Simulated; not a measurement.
# Hg2Sn2Cu4S8, a composed functional: a self-consistent calculation at fixed positions

Program: an electronic-structure code (development build), plane waves with its own PAW datasets. The cell is a slab in vacuum. It was generated, and needn't be a real material.

## Input

Lengths are in Å, energies in eV and positions fractional. Keys for the starting density, mixing and convergence are left out.

```yaml
crystal:
  lattice:
    - [5.563385, 0.0, 0.0]
    - [-0.002814, 5.652096, 0.0]
    - [0.0, 0.0, 17.873332]
  atoms:
    - { symbol: Hg, position: [0.455007, 0.573306, 0.259774] }
    - { symbol: Hg, position: [0.910327, 0.063261, 0.561631] }
    - { symbol: Sn, position: [0.939306, 0.086871, 0.262106] }
    - { symbol: Sn, position: [0.44972, 0.552933, 0.558541] }
    - { symbol: Cu, position: [0.439545, 0.056346, 0.112242] }
    - { symbol: Cu, position: [0.937209, 0.573178, 0.405869] }
    - { symbol: Cu, position: [0.947333, 0.544791, 0.104092] }
    - { symbol: Cu, position: [0.426012, 0.082764, 0.406095] }
    - { symbol: S, position: [0.649646, 0.824871, 0.046914] }
    - { symbol: S, position: [0.165736, 0.304747, 0.344294] }
    - { symbol: S, position: [0.699968, 0.310906, 0.175204] }
    - { symbol: S, position: [0.182625, 0.813566, 0.479154] }
    - { symbol: S, position: [0.17385, 0.331637, 0.040169] }
    - { symbol: S, position: [0.682732, 0.808566, 0.341239] }
    - { symbol: S, position: [0.190951, 0.82587, 0.174979] }
    - { symbol: S, position: [0.670332, 0.341121, 0.480263] }
kpoints:
  mp_grid: { grid: [3, 3, 1], shift: [0.5, 0.5, 0.0] }
magnetization:
  spin_polarized: false
scf:
  occupations: { method: cold, width: 0.1437 }
  lower_state_search: "off"
hamiltonian:
  pseudopotentials: { kind: paw }
  xc:
    exchange: { pbe: { weight: 1.0, kappa: 1.161, mu: 0.2784 } }
    correlation: pbe
basis:
  ecutwfc: 420
```

## Result

- Free energy: -73950.3793 eV per cell, -4621.8987 eV per atom (its zero depends on the PAW datasets)
- Energy extrapolated to zero smearing: -73950.3653 eV per cell
- Valence electrons: 192
- k-points at the start of the run: 5
- Spin: not polarised

Electrons near each atom are the smooth valence density's integral over a sphere (radii in Å: Hg 1.40, Sn 1.40, Cu 1.40, S 1.32). The spheres may overlap, only waves up to 11 Å⁻¹ are summed, and the values aren't ionic charges.

| Atom | Electrons |
|---|---|
| Hg 1 | 18.69 |
| Hg 2 | 18.54 |
| Sn 3 | 12.37 |
| Sn 4 | 12.31 |
| Cu 5 | 18.80 |
| Cu 6 | 18.71 |
| Cu 7 | 18.68 |
| Cu 8 | 18.59 |
| S 9 | 5.18 |
| S 10 | 5.57 |
| S 11 | 5.44 |
| S 12 | 5.39 |
| S 13 | 5.20 |
| S 14 | 5.49 |
| S 15 | 5.38 |
| S 16 | 5.58 |

Long-wave Fourier components of the smooth valence density, as its integral over the cell times exp(-iG·r), in electrons:

| h k l | d, Å | Re | Im |
|---|---|---|---|
| 0 0 1 | 17.873 | -36.6 | -90.4 |
| 0 0 2 | 8.937 | 22.5 | -21.0 |
| 0 0 3 | 5.958 | -17.5 | -21.4 |
| 0 1 0 | 5.652 | -1.87 | -3.01 |
| 1 0 0 | 5.563 | -1.69 | 2.90 |
| 0 1 1 | 5.389 | -2.58 | 9.25 |
| 0 1 -1 | 5.389 | -5.51 | -4.71 |
| 1 0 1 | 5.312 | -6.74 | 2.27 |
| 1 0 -1 | 5.312 | 0.63 | -12.0 |
| 0 1 2 | 4.777 | 3.19 | -8.29 |
| 0 1 -2 | 4.777 | 7.84 | 1.50 |
| 1 0 2 | 4.723 | 12.7 | 1.44 |
| 1 0 -2 | 4.723 | 4.74 | 5.32 |
| 0 0 4 | 4.468 | -24.3 | -24.9 |

This state isn't known to be the ground state.
